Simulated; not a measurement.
# O3PbTi, PBE: a self-consistent calculation at fixed positions

Program: an electronic-structure code (development build), plane waves with its own PAW datasets. The cell is strained, with displaced atoms. It was generated, and needn't be a real material.

## Input

Lengths are in Å, energies in eV and positions fractional. Keys for the starting density, mixing and convergence are left out.

```yaml
crystal:
  lattice:
    - [4.02528227, 0.05325972, -0.02177894]
    - [0.05325972, 4.05624458, 0.04957346]
    - [-0.02306707, 0.05250553, 4.07071265]
  atoms:
    - { symbol: O, position: [0.5054165, 0.00362171, 0.61217791] }
    - { symbol: O, position: [0.00646588, 0.49439356, 0.61167803] }
    - { symbol: O, position: [0.5018074, 0.49808367, 0.13438393] }
    - { symbol: Pb, position: [0.9990799, 0.00330842, 0.00165977] }
    - { symbol: Ti, position: [0.50807393, 0.50237081, 0.52962721] }
kpoints:
  mp_grid: { grid: [5, 5, 5], shift: [0.0, 0.5, 0.0] }
magnetization:
  spin_polarized: false
scf:
  occupations: { method: fermi_dirac, width: 0.0106 }
  lower_state_search: "off"
hamiltonian:
  pseudopotentials: { kind: paw }
  xc: pbe
basis:
  ecutwfc: 420
```

## Result

- Free energy: -16112.0415 eV per cell, -3222.4083 eV per atom (its zero depends on the PAW datasets)
- Energy extrapolated to zero smearing: -16112.0415 eV per cell
- Valence electrons: 44
- k-points at the start of the run: 63
- Spin: not polarised

Electrons near each atom are the smooth valence density's integral over a sphere (radii in Å: O 0.95, Pb 1.40, Ti 1.40). The spheres may overlap, only waves up to 11 Å⁻¹ are summed, and the values aren't ionic charges.

| Atom | Electrons |
|---|---|
| O 1 | 5.65 |
| O 2 | 5.66 |
| O 3 | 5.82 |
| Pb 4 | 11.79 |
| Ti 5 | 12.33 |

Long-wave Fourier components of the smooth valence density, as the integral over the cell of the density times exp(-iG·r), in electrons:

| h k l | d, Å | Re | Im |
|---|---|---|---|
| 0 0 1 | 4.070 | -3.58 | 4.32 |
| 0 1 0 | 4.054 | -4.35 | -0.43 |
| 1 0 0 | 4.024 | -4.34 | 0.52 |
| 0 1 1 | 2.909 | 11.3 | 1.85 |
| 1 1 0 | 2.895 | 9.71 | -0.29 |
| 1 0 -1 | 2.878 | 11.1 | -2.15 |
| 1 0 1 | 2.845 | 10.9 | 1.63 |
| 0 1 -1 | 2.837 | 10.8 | -1.98 |
| 1 -1 0 | 2.819 | 9.48 | 0.20 |
| 1 1 1 | 2.370 | 7.94 | -6.52 |
| 1 1 -1 | 2.348 | 7.99 | 6.69 |
| 1 -1 -1 | 2.346 | 8.12 | 6.61 |
| 1 -1 1 | 2.290 | 7.39 | -6.34 |
| 0 0 2 | 2.035 | 9.53 | -11.1 |

This state isn't known to be the ground state.
